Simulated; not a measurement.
# F6SiBa, a composed functional: a self-consistent calculation at fixed positions

Program: an electronic-structure code (development build), plane waves with its own PAW datasets. The cell is strained, with displaced atoms. It was generated, and needn't be a real material.

## Input

Lengths are in Å, energies in eV and positions fractional. Keys for the starting density, mixing and convergence are left out.

```yaml
crystal:
  lattice:
    - [3.570701, 2.08874, 2.329321]
    - [-3.57572, 2.062515, 2.360311]
    - [-0.025221, -4.173912, 2.364932]
  atoms:
    - { symbol: F, position: [0.260882, 0.918503, 0.251581] }
    - { symbol: F, position: [0.245674, 0.243853, 0.933623] }
    - { symbol: F, position: [0.936217, 0.273101, 0.265151] }
    - { symbol: F, position: [0.75535, 0.071542, 0.743255] }
    - { symbol: F, position: [0.061062, 0.740807, 0.738152] }
    - { symbol: F, position: [0.748596, 0.755227, 0.082071] }
    - { symbol: Si, position: [0.999238, 0.997631, 0.997532] }
    - { symbol: Ba, position: [0.503351, 0.502934, 0.495999] }
kpoints:
  mp_grid: { grid: [2, 2, 2], shift: [0, 0, 0] }
magnetization:
  spin_polarized: false
scf:
  occupations: { method: fermi_dirac }
hamiltonian:
  pseudopotentials: { kind: paw }
  xc:
    exchange: hjs_pbesol
    correlation: pbesol
    exx: { coeff: 0.23, omega: 0.264 }
basis:
  ecutwfc: 420
```

## Result

The hybrid ran on the mesh above. Its free energy and density were then corrected to a 4×4×4 mesh, by adding the change that a PBEsol run showed between the two meshes.

- Free energy: -11341.1834 eV per cell, -1417.6479 eV per atom (its zero depends on the PAW datasets)
- Valence electrons: 56
- k-points at the start of the run: 8
- Spin: not polarised

Electrons near each atom are the smooth valence density's integral over a sphere (radii in Å: F 0.96, Si 1.40, Ba 1.40). The spheres may overlap, only waves up to 11 Å⁻¹ are summed, and the values aren't ionic charges.

| Atom | Electrons |
|---|---|
| F 1 | 6.81 |
| F 2 | 6.86 |
| F 3 | 6.79 |
| F 4 | 6.84 |
| F 5 | 6.82 |
| F 6 | 6.83 |
| Si 7 | 7.88 |
| Ba 8 | 7.29 |

Long-wave Fourier components of the smooth valence density, as the integral over the cell of the density times exp(-iG·r), in electrons:

| h k l | d, Å | Re | Im |
|---|---|---|---|
| 0 0 1 | 4.693 | 5.98 | -0.70 |
| 0 1 0 | 4.660 | 6.51 | 0.55 |
| 1 0 0 | 4.642 | 7.77 | 0.24 |
| 1 0 -1 | 3.611 | 7.03 | -1.49 |
| 0 1 -1 | 3.588 | 6.99 | -0.95 |
| 1 -1 0 | 3.573 | 6.35 | 0.33 |
| 0 1 1 | 3.083 | 3.79 | 0.64 |
| 1 1 0 | 3.063 | 1.46 | -0.57 |
| 1 0 1 | 3.058 | 1.75 | 0.26 |
| 1 -1 -1 | 2.858 | 7.49 | -0.85 |
| 1 1 -1 | 2.850 | 7.18 | -1.08 |
| 1 -1 1 | 2.828 | 7.76 | 0.64 |
| 1 1 1 | 2.351 | -27.5 | 0.73 |
| 0 0 2 | 2.346 | -10.8 | -0.53 |

This state isn't known to be the ground state.
